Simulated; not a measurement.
# SrC2Cd2, PBE: a self-consistent calculation at fixed positions

Program: an electronic-structure code (development build), plane waves with its own PAW datasets. The cell is a known structure type with other elements put in, at an estimated volume. It was generated, and needn't be a real material.

## Input

Lengths are in Å, energies in eV and positions fractional. Keys for the starting density, mixing and convergence are left out.

```yaml
crystal:
  lattice:
    - [0.0, 4.236348, 0.0]
    - [4.236348, 0.0, 0.0]
    - [2.118174, 2.118174, -5.402272]
  atoms:
    - { symbol: Sr, position: [0.0, 0.0, 0.0] }
    - { symbol: C, position: [0.391, 0.391, 0.218] }
    - { symbol: C, position: [0.609, 0.609, 0.782] }
    - { symbol: Cd, position: [0.75, 0.25, 0.5] }
    - { symbol: Cd, position: [0.25, 0.75, 0.5] }
kpoints:
  mp_grid: { grid: [5, 5, 4], shift: [0.0, 0.0, 0.0] }
magnetization:
  spin_polarized: false
scf:
  occupations: { method: fermi_dirac }
  lower_state_search: "off"
hamiltonian:
  pseudopotentials: { kind: paw }
  xc: pbe
basis:
  ecutwfc: 420
```

## Result

- Free energy: -20549.5406 eV per cell, -4109.9081 eV per atom (its zero depends on the PAW datasets)
- Energy extrapolated to zero smearing: -20549.5066 eV per cell
- Valence electrons: 58
- k-points at the start of the run: 33
- Spin: not polarised

Electrons near each atom are the smooth valence density's integral over a sphere (radii in Å: Sr 1.40, C 1.06, Cd 1.40). The spheres may overlap, only waves up to 11 Å⁻¹ are summed, and the values aren't ionic charges.

| Atom | Electrons |
|---|---|
| Sr 1 | 7.99 |
| C 2 | 3.23 |
| C 3 | 3.23 |
| Cd 4 | 18.76 |
| Cd 5 | 18.76 |

Long-wave Fourier components of the smooth valence density, as its integral over the cell times exp(-iG·r), in electrons:

| h k l | d, Å | Re | Im |
|---|---|---|---|
| 0 0 1 | 5.402 | -26.0 | 0.00 |
| 0 1 0 | 3.944 | 1.42 | 0.00 |
| 0 1 1 | 3.944 | 1.42 | 0.00 |
| 1 0 0 | 3.944 | 1.42 | 0.00 |
| 1 0 1 | 3.944 | 1.42 | 0.00 |
| 1 1 1 | 2.996 | -17.8 | 0.00 |
| 1 -1 0 | 2.996 | -17.8 | 0.00 |
| 0 1 2 | 2.744 | 6.07 | 0.00 |
| 0 1 -1 | 2.744 | 6.07 | 0.00 |
| 1 0 2 | 2.744 | 6.07 | 0.00 |
| 1 0 -1 | 2.744 | 6.07 | 0.00 |
| 0 0 2 | 2.701 | 25.1 | 0.00 |
| 1 1 0 | 2.620 | 28.9 | 0.00 |
| 1 1 2 | 2.620 | 28.9 | 0.00 |

This state isn't known to be the ground state.
